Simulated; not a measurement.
# TbO2, r2SCAN: a self-consistent calculation at fixed positions

Program: an electronic-structure code (development build), plane waves with its own PAW datasets. The cell is a known structure type with other elements put in, at an estimated volume. It was generated, and needn't be a real material.

## Input

Lengths are in Å, energies in eV and positions fractional. Keys for the starting density, mixing and convergence are left out.

```yaml
crystal:
  lattice:
    - [0.0, 2.59957415, 2.59957415]
    - [2.59957415, 0.0, 2.59957415]
    - [2.59957415, 2.59957415, 0.0]
  atoms:
    - { symbol: Tb, position: [0.0, 0.0, 0.0], spin: 7.0 }
    - { symbol: O, position: [0.25, 0.25, 0.25] }
    - { symbol: O, position: [0.75, 0.75, 0.75] }
kpoints:
  mp_grid: { grid: [6, 6, 6], shift: [0.0, 0.0, 0.0] }
magnetization:
  spin_polarized: true
scf:
  occupations: { method: fermi_dirac, width: 0.0224 }
hamiltonian:
  pseudopotentials: { kind: paw }
  xc: r2scan
basis:
  ecutwfc: 500
```

## Result

- Free energy: -11098.9929 eV per cell, -3699.6643 eV per atom (its zero depends on the PAW datasets)
- Energy extrapolated to zero smearing: -11098.9929 eV per cell
- Valence electrons: 31
- k-points at the start of the run: 16
- Spin: collinear
- Total spin moment of the cell: about 7.0 μB

Electrons near each atom are the smooth valence density's integral over a sphere (radii in Å: Tb 1.40, O 0.95). The spheres may overlap, only waves up to 11 Å⁻¹ are summed, and the values aren't ionic charges. The spin moments are the program's own, from other spheres that don't overlap.

| Atom | Electrons | Spin moment, μB |
|---|---|---|
| Tb 1 | 16.89 | 6.42 |
| O 2 | 5.78 | 0.26 |
| O 3 | 5.78 | 0.26 |

Long-wave Fourier components of the smooth valence density, as its integral over the cell times exp(-iG·r), in electrons:

| h k l | d, Å | Re | Im |
|---|---|---|---|
| 0 0 1 | 3.002 | 11.4 | 0.00 |
| 0 1 0 | 3.002 | 11.4 | 0.00 |
| 1 0 0 | 3.002 | 11.4 | 0.00 |
| 1 1 1 | 3.002 | 11.4 | 0.00 |
| 0 1 1 | 2.600 | 1.82 | 0.00 |
| 1 0 1 | 2.600 | 1.82 | 0.00 |
| 1 1 0 | 2.600 | 1.82 | 0.00 |
| 0 1 -1 | 1.838 | 12.0 | 0.00 |
| 1 0 -1 | 1.838 | 12.0 | 0.00 |
| 1 1 2 | 1.838 | 12.0 | 0.00 |
| 1 2 1 | 1.838 | 12.0 | 0.00 |
| 1 -1 0 | 1.838 | 12.0 | 0.00 |
| 2 1 1 | 1.838 | 12.0 | 0.00 |
| 0 1 2 | 1.568 | 4.91 | 0.00 |

This state isn't known to be the ground state. An open f shell has many self-consistent states, and a run often ends in a higher one.
